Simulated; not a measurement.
# Li4Ca2, PBE: a self-consistent calculation at fixed positions

Program: an electronic-structure code (development build), plane waves with its own PAW datasets. The cell is strained, with displaced atoms. It was generated, and needn't be a real material.

## Input

Lengths are in Å, energies in eV and positions fractional. Keys for the starting density, mixing and convergence are left out.

```yaml
crystal:
  lattice:
    - [-0.132619, 4.487857, 4.445355]
    - [4.442309, -0.151699, 4.464436]
    - [4.15288, 4.217509, 0.137729]
  atoms:
    - { symbol: Li, position: [0.619936, 0.603845, 0.626626] }
    - { symbol: Li, position: [0.13401, 0.619019, 0.648313] }
    - { symbol: Li, position: [0.631487, 0.625687, 0.092812] }
    - { symbol: Li, position: [0.647873, 0.134485, 0.59924] }
    - { symbol: Ca, position: [0.049033, 0.996543, 0.961864] }
    - { symbol: Ca, position: [0.271916, 0.240575, 0.221883] }
kpoints:
  mp_grid: { grid: [4, 4, 4], shift: [0.0, 0.5, 0.5] }
magnetization:
  spin_polarized: false
scf:
  occupations: { method: fermi_dirac }
  lower_state_search: "off"
hamiltonian:
  pseudopotentials: { kind: paw }
  xc: pbe
basis:
  ecutwfc: 420
```

## Result

- Free energy: -4452.4628 eV per cell, -742.0771 eV per atom (its zero depends on the PAW datasets)
- Energy extrapolated to zero smearing: -4452.3900 eV per cell
- Valence electrons: 32
- k-points at the start of the run: 32
- Spin: not polarised

Electrons near each atom are the smooth valence density's integral over a sphere (radii in Å: Li 1.40, Ca 1.40). The spheres may overlap, only waves up to 11 Å⁻¹ are summed, and the values aren't ionic charges.

| Atom | Electrons |
|---|---|
| Li 1 | 2.48 |
| Li 2 | 2.50 |
| Li 3 | 2.48 |
| Li 4 | 2.49 |
| Ca 5 | 8.32 |
| Ca 6 | 8.33 |

Long-wave Fourier components of the smooth valence density, as its integral over the cell times exp(-iG·r), in electrons:

| h k l | d, Å | Re | Im |
|---|---|---|---|
| 0 1 0 | 5.245 | 4.44 | -4.59 |
| 1 0 0 | 5.213 | 3.09 | -6.51 |
| 1 1 1 | 5.009 | 3.16 | 4.24 |
| 0 0 1 | 4.802 | 5.60 | -1.91 |
| 1 0 1 | 4.412 | 0.18 | -0.85 |
| 1 1 0 | 4.383 | 0.51 | -1.48 |
| 0 1 1 | 4.347 | -0.70 | 0.15 |
| 1 -1 0 | 3.257 | 11.3 | -2.97 |
| 2 1 1 | 3.156 | 11.2 | -2.27 |
| 1 2 1 | 3.146 | 11.4 | 0.47 |
| 0 1 -1 | 3.064 | 11.1 | -0.53 |
| 1 0 -1 | 3.029 | 10.1 | -4.79 |
| 1 1 2 | 2.957 | 10.7 | 1.33 |
| 2 0 1 | 2.742 | 8.22 | 5.07 |

This state isn't known to be the ground state.
